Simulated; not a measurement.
# Bi2In4ISm, PBE: a self-consistent calculation at fixed positions

Program: an electronic-structure code (development build), plane waves with its own PAW datasets. The cell is a known structure type with other elements put in, then strained and with its atoms displaced. It was generated, and needn't be a real material.

## Input

Lengths are in Å, energies in eV and positions fractional. Keys for the starting density, mixing and convergence are left out.

```yaml
crystal:
  lattice:
    - [4.386885, 0.008136, -0.005654]
    - [0.008136, 4.378458, 0.001417]
    - [-0.013777, 0.003452, 10.688657]
  atoms:
    - { symbol: Bi, position: [0.504754, 0.492136, 0.73686] }
    - { symbol: Bi, position: [0.488355, 0.462929, 0.262592] }
    - { symbol: In, position: [0.489399, 0.998741, 0.855868] }
    - { symbol: In, position: [0.992264, 0.521139, 0.849967] }
    - { symbol: In, position: [0.488298, 0.995484, 0.146548] }
    - { symbol: In, position: [0.018756, 0.508505, 0.140521] }
    - { symbol: I, position: [0.998448, 0.001335, 0.502667] }
    - { symbol: Sm, position: [0.00607, 0.999349, 0.001294] }
kpoints:
  mp_grid: { grid: [4, 4, 2], shift: [0.5, 0.5, 0.0] }
magnetization:
  spin_polarized: false
scf:
  occupations: { method: fermi_dirac }
  lower_state_search: "off"
hamiltonian:
  pseudopotentials: { kind: paw }
  xc: pbe
basis:
  ecutwfc: 420
```

## Result

- Free energy: -62924.2996 eV per cell, -7865.5374 eV per atom (its zero depends on the PAW datasets)
- Energy extrapolated to zero smearing: -62923.9651 eV per cell
- Valence electrons: 115
- k-points at the start of the run: 16
- Spin: not polarised

Electrons near each atom are the smooth valence density's integral over a sphere (radii in Å: Bi 1.40, In 1.40, I 1.40, Sm 1.40). The spheres may overlap, only waves up to 11 Å⁻¹ are summed, and the values aren't ionic charges.

| Atom | Electrons |
|---|---|
| Bi 1 | 13.28 |
| Bi 2 | 13.27 |
| In 3 | 12.07 |
| In 4 | 12.07 |
| In 5 | 12.11 |
| In 6 | 12.09 |
| I 7 | 15.04 |
| Sm 8 | 14.53 |

Long-wave Fourier components of the smooth valence density, as its integral over the cell times exp(-iG·r), in electrons:

| h k l | d, Å | Re | Im |
|---|---|---|---|
| 0 0 1 | 10.689 | 26.7 | 0.48 |
| 0 0 2 | 5.344 | -6.88 | -1.01 |
| 1 0 0 | 4.387 | 3.42 | -2.84 |
| 0 1 0 | 4.378 | 3.82 | -0.87 |
| 1 0 -1 | 4.062 | 2.55 | -2.34 |
| 1 0 1 | 4.055 | -2.09 | -1.20 |
| 0 1 1 | 4.053 | -2.01 | 1.15 |
| 0 1 -1 | 4.051 | 2.59 | 2.17 |
| 0 0 3 | 3.563 | -28.8 | -0.70 |
| 1 0 -2 | 3.395 | 39.7 | 1.20 |
| 0 1 2 | 3.388 | 37.9 | 1.87 |
| 1 0 2 | 3.386 | 37.1 | -0.28 |
| 0 1 -2 | 3.386 | 38.3 | 1.99 |
| 1 1 0 | 3.105 | 4.48 | 2.94 |

This state isn't known to be the ground state.
